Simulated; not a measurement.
# V2O2, r2SCAN: a self-consistent calculation at fixed positions

Program: an electronic-structure code (development build), plane waves with its own PAW datasets. The cell is strained, with displaced atoms. It was generated, and needn't be a real material.

## Input

Lengths are in Å, energies in eV and positions fractional. Keys for the starting density, mixing and convergence are left out.

```yaml
crystal:
  lattice:
    - [-1.994545, 3.927712, 1.964245]
    - [2.193607, 0.004945, 2.153416]
    - [2.090585, 1.957892, 0.107968]
  atoms:
    - { symbol: V, position: [0.010962, 0.014534, 0.97266], spin: 0.09 }
    - { symbol: V, position: [0.523343, 0.491617, 0.016203], spin: 0.09 }
    - { symbol: O, position: [0.225734, 0.746822, 0.490899], spin: 0.6 }
    - { symbol: O, position: [0.724699, 0.195733, 0.553918], spin: 0.6 }
kpoints:
  mp_grid: { grid: [4, 7, 8], shift: [0.0, 0.0, 0.0] }
magnetization:
  spin_polarized: true
scf:
  occupations: { method: fermi_dirac }
  lower_state_search: "off"
hamiltonian:
  pseudopotentials: { kind: paw }
  xc: r2scan
basis:
  ecutwfc: 500
```

## Result

- Free energy: -6973.2626 eV per cell, -1743.3156 eV per atom (its zero depends on the PAW datasets)
- Valence electrons: 38
- Spin: collinear
- Total spin moment of the cell: about 0.0 μB

Electrons near each atom are the smooth valence density's integral over a sphere (radii in Å: V 1.40, O 0.95). The spheres may overlap, only waves up to 11 Å⁻¹ are summed, and the values aren't ionic charges. The spin moments are the program's own, from other spheres that don't overlap.

| Atom | Electrons | Spin moment, μB |
|---|---|---|
| V 1 | 13.35 | 1.73 |
| V 2 | 13.36 | -1.72 |
| O 3 | 5.95 | 0.01 |
| O 4 | 6.00 | 0.00 |

Long-wave Fourier components of the smooth valence density, as the integral over the cell of the density times exp(-iG·r), in electrons:

| h k l | d, Å | Re | Im |
|---|---|---|---|
| 1 0 0 | 4.556 | 0.06 | 0.81 |
| 0 1 1 | 2.564 | 0.29 | 0.99 |
| 0 1 0 | 2.522 | 1.23 | -0.85 |
| 1 1 1 | 2.422 | 6.67 | -2.84 |
| 1 -1 0 | 2.414 | 6.60 | -1.09 |
| 1 0 1 | 2.360 | -1.28 | 2.42 |
| 2 0 0 | 2.278 | 6.25 | -5.13 |
| 0 0 1 | 2.265 | 6.30 | 1.49 |
| 1 -1 -1 | 2.085 | 18.6 | -0.76 |
| 1 1 0 | 2.045 | 17.7 | 0.55 |
| 2 0 1 | 1.960 | 16.6 | -0.97 |
| 2 -1 0 | 1.882 | -0.56 | 1.48 |
| 2 1 1 | 1.873 | 0.14 | 1.44 |
| 1 0 -1 | 1.805 | 0.89 | -0.69 |

This state isn't known to be the ground state.
